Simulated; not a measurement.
# ZrO2, B3LYP: a self-consistent calculation at fixed positions

Program: an electronic-structure code (development build), plane waves with its own PAW datasets. The system is an isolated atom, molecule or cluster in a periodic box.

## Input

Lengths are in Å, energies in eV and positions fractional. Keys for the starting density, mixing and convergence are left out.

```yaml
crystal:
  lattice:
    - [15.12262, 0.0, 0.0]
    - [0.0, 15.12262, 0.0]
    - [0.0, 0.0, 15.12262]
  atoms:
    - { symbol: Zr, position: [0.5, 0.5, 0.5] }
    - { symbol: O, position: [0.5, 0.5, 0.629044961] }
    - { symbol: O, position: [0.5, 0.5, 0.370955039] }
kpoints:
  mp_grid: { grid: [1, 1, 1], shift: [0, 0, 0] }
magnetization:
  spin_polarized: false
scf:
  occupations: { method: gaussian, width: 0.0365 }
hamiltonian:
  pseudopotentials: { kind: paw }
  xc: b3lyp
basis:
  ecutwfc: 420
```

## Result

- Free energy: -5330.3173 eV per cell, -1776.7724 eV per atom (its zero depends on the PAW datasets)
- Valence electrons: 24
- k-points at the start of the run: 1
- Spin: not polarised

Electrons near each atom are the smooth valence density's integral over a sphere (radii in Å: Zr 1.40, O 0.95). The spheres may overlap, only waves up to 11 Å⁻¹ are summed, and the values aren't ionic charges.

| Atom | Electrons |
|---|---|
| Zr 1 | 10.08 |
| O 2 | 5.56 |
| O 3 | 5.56 |

Long-wave Fourier components of the smooth valence density, as its integral over the cell times exp(-iG·r), in electrons:

| h k l | d, Å | Re | Im |
|---|---|---|---|
| 0 0 1 | 15.123 | -19.3 | 0.00 |
| 0 1 0 | 15.123 | -23.5 | 0.00 |
| 1 0 0 | 15.123 | -23.5 | 0.00 |
| 0 1 1 | 10.693 | 18.9 | 0.00 |
| 0 1 -1 | 10.693 | 18.9 | 0.00 |
| 1 0 1 | 10.693 | 18.9 | 0.00 |
| 1 0 -1 | 10.693 | 18.9 | 0.00 |
| 1 1 0 | 10.693 | 23.1 | 0.00 |
| 1 -1 0 | 10.693 | 23.1 | 0.00 |
| 1 1 1 | 8.731 | -18.5 | 0.00 |
| 1 1 -1 | 8.731 | -18.5 | 0.00 |
| 1 -1 1 | 8.731 | -18.5 | 0.00 |
| 1 -1 -1 | 8.731 | -18.5 | 0.00 |
| 0 0 2 | 7.561 | 8.58 | 0.00 |

This state isn't known to be the ground state.
